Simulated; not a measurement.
# CrO3Y, r2SCAN: a self-consistent calculation at fixed positions

Program: an electronic-structure code (development build), plane waves with its own PAW datasets. The cell is a known structure type with other elements put in, at an estimated volume. It was generated, and needn't be a real material.

## Input

Lengths are in Å, energies in eV and positions fractional. Keys for the starting density, mixing and convergence are left out.

```yaml
crystal:
  lattice:
    - [3.92512192, 0.0, 0.0]
    - [0.0, 3.92512192, 0.0]
    - [0.0, 0.0, 3.92512192]
  atoms:
    - { symbol: Cr, position: [0.0, 0.0, 0.0], spin: 3.0 }
    - { symbol: O, position: [0.5, 0.0, 0.0] }
    - { symbol: O, position: [0.0, 0.5, 0.0] }
    - { symbol: O, position: [0.0, 0.0, 0.5] }
    - { symbol: "Y", position: [0.5, 0.5, 0.5] }
kpoints:
  mp_grid: { grid: [5, 5, 5], shift: [0.0, 0.0, 0.0] }
magnetization:
  spin_polarized: true
scf:
  occupations: { method: gaussian, width: 0.0593 }
hamiltonian:
  pseudopotentials: { kind: paw }
  xc: r2scan
basis:
  ecutwfc: 500
```

## Result

- Free energy: -8954.6855 eV per cell, -1790.9371 eV per atom (its zero depends on the PAW datasets)
- Energy extrapolated to zero smearing: -8954.6855 eV per cell
- Valence electrons: 43
- k-points at the start of the run: 10
- Spin: collinear
- Total spin moment of the cell: about 3.0 μB

Electrons near each atom are the smooth valence density's integral over a sphere (radii in Å: Cr 1.40, O 0.95, Y 1.40). The spheres may overlap, only waves up to 11 Å⁻¹ are summed, and the values aren't ionic charges. The spin moments are the program's own, from other spheres that don't overlap.

| Atom | Electrons | Spin moment, μB |
|---|---|---|
| Cr 1 | 14.27 | 2.36 |
| O 2 | 5.73 | 0.04 |
| O 3 | 5.73 | 0.04 |
| O 4 | 5.73 | 0.04 |
| Y 5 | 8.47 | 0.03 |

Long-wave Fourier components of the smooth valence density, as the integral over the cell of the density times exp(-iG·r), in electrons:

| h k l | d, Å | Re | Im |
|---|---|---|---|
| 0 0 1 | 3.925 | 9.28 | 0.00 |
| 0 1 0 | 3.925 | 9.28 | 0.00 |
| 1 0 0 | 3.925 | 9.28 | 0.00 |
| 0 1 1 | 2.776 | 9.18 | 0.00 |
| 0 1 -1 | 2.776 | 9.18 | 0.00 |
| 1 0 1 | 2.776 | 9.18 | 0.00 |
| 1 0 -1 | 2.776 | 9.18 | 0.00 |
| 1 1 0 | 2.776 | 9.18 | 0.00 |
| 1 -1 0 | 2.776 | 9.18 | 0.00 |
| 1 1 1 | 2.266 | -6.73 | 0.00 |
| 1 1 -1 | 2.266 | -6.73 | 0.00 |
| 1 -1 1 | 2.266 | -6.73 | 0.00 |
| 1 -1 -1 | 2.266 | -6.73 | 0.00 |
| 0 0 2 | 1.963 | 18.0 | 0.00 |

This state isn't known to be the ground state.
